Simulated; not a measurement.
# Pb4Se4, a composed functional: a self-consistent calculation at fixed positions

Program: an electronic-structure code (development build), plane waves with its own PAW datasets. The cell is strained, with displaced atoms. It was generated, and needn't be a real material.

## Input

Lengths are in Å, energies in eV and positions fractional. Keys for the starting density, mixing and convergence are left out.

```yaml
crystal:
  lattice:
    - [-3.068438, 3.014931, 6.021663]
    - [2.993677, -3.034126, 5.99388]
    - [2.996813, 2.990284, -0.023489]
  atoms:
    - { symbol: Pb, position: [0.995852, 0.99625, 0.022234] }
    - { symbol: Pb, position: [0.007282, 0.486606, 0.500855] }
    - { symbol: Pb, position: [0.506472, 0.011637, 0.519502] }
    - { symbol: Pb, position: [0.513172, 0.480618, 0.993319] }
    - { symbol: Se, position: [0.255193, 0.258337, 0.027643] }
    - { symbol: Se, position: [0.24464, 0.757857, 0.479138] }
    - { symbol: Se, position: [0.761275, 0.237616, 0.506084] }
    - { symbol: Se, position: [0.741223, 0.743749, 0.023009] }
kpoints:
  mp_grid: { grid: [3, 3, 4], shift: [0.5, 0.5, 0.0] }
magnetization:
  spin_polarized: false
scf:
  occupations: { method: fermi_dirac }
  lower_state_search: "off"
hamiltonian:
  pseudopotentials: { kind: paw }
  xc: { exchange: r2scan, correlation: pbe }
basis:
  ecutwfc: 500
```

## Result

- Free energy: -69591.9424 eV per cell, -8698.9928 eV per atom (its zero depends on the PAW datasets)
- Energy extrapolated to zero smearing: -69591.9391 eV per cell
- Valence electrons: 120
- k-points at the start of the run: 19
- Spin: not polarised

Electrons near each atom are the smooth valence density's integral over a sphere (radii in Å: Pb 1.40, Se 1.40). The spheres may overlap, only waves up to 11 Å⁻¹ are summed, and the values aren't ionic charges.

| Atom | Electrons |
|---|---|
| Pb 1 | 11.88 |
| Pb 2 | 11.87 |
| Pb 3 | 11.87 |
| Pb 4 | 11.87 |
| Se 5 | 15.12 |
| Se 6 | 15.05 |
| Se 7 | 15.14 |
| Se 8 | 15.08 |

Long-wave Fourier components of the smooth valence density, as its integral over the cell times exp(-iG·r), in electrons:

| h k l | d, Å | Re | Im |
|---|---|---|---|
| 1 0 0 | 6.995 | 0.29 | 1.18 |
| 0 1 0 | 6.952 | 0.63 | -2.97 |
| 1 1 0 | 6.007 | 0.18 | 1.62 |
| 1 -1 0 | 4.282 | 0.07 | 0.30 |
| 0 0 1 | 4.233 | -0.24 | -5.03 |
| 2 1 0 | 3.637 | 4.14 | -0.20 |
| 1 0 -1 | 3.635 | 0.02 | 3.41 |
| 0 1 -1 | 3.623 | -4.47 | 1.06 |
| 1 2 0 | 3.619 | 5.31 | 1.93 |
| 1 0 1 | 3.609 | -4.88 | -1.48 |
| 0 1 1 | 3.608 | -0.73 | 0.23 |
| 2 0 0 | 3.498 | -13.6 | -2.08 |
| 1 1 -1 | 3.479 | -13.3 | -0.65 |
| 0 2 0 | 3.476 | -13.8 | 2.27 |

This state isn't known to be the ground state.
